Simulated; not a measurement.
# S2W2F2, r2SCAN0: a self-consistent calculation at fixed positions

Program: an electronic-structure code (development build), plane waves with its own PAW datasets. The cell is a known structure type with other elements put in, at an estimated volume. It was generated, and needn't be a real material.

## Input

Lengths are in Å, energies in eV and positions fractional. Keys for the starting density, mixing and convergence are left out.

```yaml
crystal:
  lattice:
    - [3.807289, 0.0, 0.0]
    - [-1.903644, 3.297214, 0.0]
    - [-1.903644, 1.099071, 7.864083]
  atoms:
    - { symbol: S, position: [0.3911, 0.6089, 0.1733] }
    - { symbol: S, position: [0.6089, 0.3911, 0.8267] }
    - { symbol: W, position: [0.5, 0.5, 0.5], spin: 1.0 }
    - { symbol: F, position: [0.1673, 0.8327, 0.5019] }
    - { symbol: F, position: [0.8327, 0.1673, 0.4981] }
    - { symbol: W, position: [0.0, 0.0, 0.0], spin: 1.0 }
kpoints:
  mp_grid: { grid: [6, 6, 3], shift: [0, 0, 0] }
magnetization:
  spin_polarized: true
scf:
  occupations: { method: fermi_dirac }
hamiltonian:
  pseudopotentials: { kind: paw }
  xc: r2scan0
basis:
  ecutwfc: 500
```

## Result

- Free energy: -24215.7835 eV per cell, -4035.9639 eV per atom (its zero depends on the PAW datasets)
- Energy extrapolated to zero smearing: -24215.7835 eV per cell
- Valence electrons: 54
- k-points at the start of the run: 34
- Spin: collinear
- Total spin moment of the cell: about 4.0 μB

Electrons near each atom are the smooth valence density's integral over a sphere (radii in Å: S 1.32, W 1.40, F 0.96). The spheres may overlap, only waves up to 11 Å⁻¹ are summed, and the values aren't ionic charges. The spin moments are the program's own, from other spheres that don't overlap.

| Atom | Electrons | Spin moment, μB |
|---|---|---|
| S 1 | 5.47 | 0.00 |
| S 2 | 5.47 | 0.00 |
| W 3 | 12.11 | 0.57 |
| F 4 | 6.82 | 0.02 |
| F 5 | 6.82 | 0.02 |
| W 6 | 12.13 | 2.06 |

Long-wave Fourier components of the smooth valence density, as its integral over the cell times exp(-iG·r), in electrons:

| h k l | d, Å | Re | Im |
|---|---|---|---|
| 0 0 1 | 7.864 | -8.43 | 0.00 |
| 0 0 2 | 3.932 | 26.1 | 0.00 |
| 1 -1 -1 | 3.265 | 1.01 | 0.00 |
| 0 1 0 | 3.265 | 0.87 | 0.00 |
| 1 0 0 | 3.265 | 1.01 | 0.00 |
| 0 1 1 | 3.175 | 11.0 | 0.00 |
| 1 0 -1 | 3.175 | 10.9 | 0.00 |
| 1 -1 0 | 3.175 | 10.9 | 0.00 |
| 1 -1 -2 | 2.878 | 4.22 | 0.00 |
| 0 1 -1 | 2.878 | 4.29 | 0.00 |
| 1 0 1 | 2.878 | 4.22 | 0.00 |
| 0 1 2 | 2.703 | 9.38 | 0.00 |
| 1 0 -2 | 2.703 | 9.44 | 0.00 |
| 1 -1 1 | 2.703 | 9.44 | 0.00 |

This state isn't known to be the ground state.
